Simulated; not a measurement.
# Be8Li8P7, PBE: a self-consistent calculation at fixed positions

Program: an electronic-structure code (development build), plane waves with its own PAW datasets. The cell is a crystal's, with a point defect. It was generated, and needn't be a real material.

## Input

Lengths are in Å, energies in eV and positions fractional. Keys for the starting density, mixing and convergence are left out.

```yaml
crystal:
  lattice:
    - [3.474007, 0.007485, -5.892503]
    - [0.011422, 7.076478, -0.002127]
    - [3.726516, 0.003938, 6.043917]
  atoms:
    - { symbol: Be, position: [0.995987, 0.99683, 0.997088] }
    - { symbol: Be, position: [0.996118, 0.502983, 0.998509] }
    - { symbol: Be, position: [0.499196, 0.999411, 0.504923] }
    - { symbol: Be, position: [0.501662, 0.498764, 0.49773] }
    - { symbol: Be, position: [0.261428, 0.253622, 0.252302] }
    - { symbol: Be, position: [0.244382, 0.751305, 0.245153] }
    - { symbol: Be, position: [0.748952, 0.249433, 0.747439] }
    - { symbol: Be, position: [0.754096, 0.749046, 0.757027] }
    - { symbol: Li, position: [0.417933, 0.001273, 0.077311] }
    - { symbol: Li, position: [0.421313, 0.501634, 0.079273] }
    - { symbol: Li, position: [0.923861, 0.00444, 0.572941] }
    - { symbol: Li, position: [0.915894, 0.492749, 0.577952] }
    - { symbol: Li, position: [0.332564, 0.252346, 0.667976] }
    - { symbol: Li, position: [0.335055, 0.747464, 0.674937] }
    - { symbol: Li, position: [0.829086, 0.252991, 0.16956] }
    - { symbol: Li, position: [0.833484, 0.747572, 0.173228] }
    - { symbol: P, position: [0.141888, 0.994469, 0.359905] }
    - { symbol: P, position: [0.642906, 0.001341, 0.862209] }
    - { symbol: P, position: [0.63989, 0.503665, 0.85828] }
    - { symbol: P, position: [0.110718, 0.251144, 0.888775] }
    - { symbol: P, position: [0.101871, 0.749669, 0.883219] }
    - { symbol: P, position: [0.611396, 0.24811, 0.392293] }
    - { symbol: P, position: [0.607633, 0.747484, 0.391611] }
kpoints:
  mp_grid: { grid: [3, 3, 3], shift: [0.0, 0.0, 0.0] }
magnetization:
  spin_polarized: false
scf:
  occupations: { method: tetrahedron }
  lower_state_search: "off"
hamiltonian:
  pseudopotentials: { kind: paw }
  xc: pbe
basis:
  ecutwfc: 420
```

## Result

- Free energy: -7680.0315 eV per cell, -333.9144 eV per atom (its zero depends on the PAW datasets)
- Valence electrons: 75
- k-points at the start of the run: 14
- Spin: not polarised

Electrons near each atom are the smooth valence density's integral over a sphere (radii in Å: Be 1.31, Li 1.40, P 1.39). The spheres may overlap, only waves up to 11 Å⁻¹ are summed, and the values aren't ionic charges.

| Atom | Electrons |
|---|---|
| Be 1 | 2.31 |
| Be 2 | 2.18 |
| Be 3 | 2.30 |
| Be 4 | 2.12 |
| Be 5 | 2.05 |
| Be 6 | 2.09 |
| Be 7 | 2.30 |
| Be 8 | 2.38 |
| Li 9 | 2.82 |
| Li 10 | 2.82 |
| Li 11 | 2.83 |
| Li 12 | 2.78 |
| Li 13 | 2.78 |
| Li 14 | 2.79 |
| Li 15 | 2.74 |
| Li 16 | 2.77 |
| P 17 | 4.77 |
| P 18 | 4.82 |
| P 19 | 4.80 |
| P 20 | 4.75 |
| P 21 | 4.81 |
| P 22 | 4.82 |
| P 23 | 4.76 |

Long-wave Fourier components of the smooth valence density, as its integral over the cell times exp(-iG·r), in electrons:

| h k l | d, Å | Re | Im |
|---|---|---|---|
| 0 1 0 | 7.076 | 3.92 | 0.09 |
| 0 0 1 | 6.280 | 2.45 | 3.33 |
| 1 0 0 | 6.050 | -2.50 | 3.26 |
| 1 0 -1 | 5.964 | 6.24 | -3.71 |
| 0 1 1 | 4.703 | -2.09 | -2.32 |
| 0 1 -1 | 4.691 | -2.18 | 2.87 |
| 1 1 0 | 4.605 | 2.27 | -2.44 |
| 1 -1 0 | 4.591 | 2.16 | -2.85 |
| 1 1 -1 | 4.562 | 0.04 | 3.52 |
| 1 -1 -1 | 4.559 | 0.83 | 2.99 |
| 1 0 1 | 3.598 | 2.53 | -0.02 |
| 1 0 -2 | 3.544 | 2.15 | 1.24 |
| 0 2 0 | 3.538 | -2.38 | -0.03 |
| 2 0 -1 | 3.420 | -2.11 | -1.15 |

This state isn't known to be the ground state.
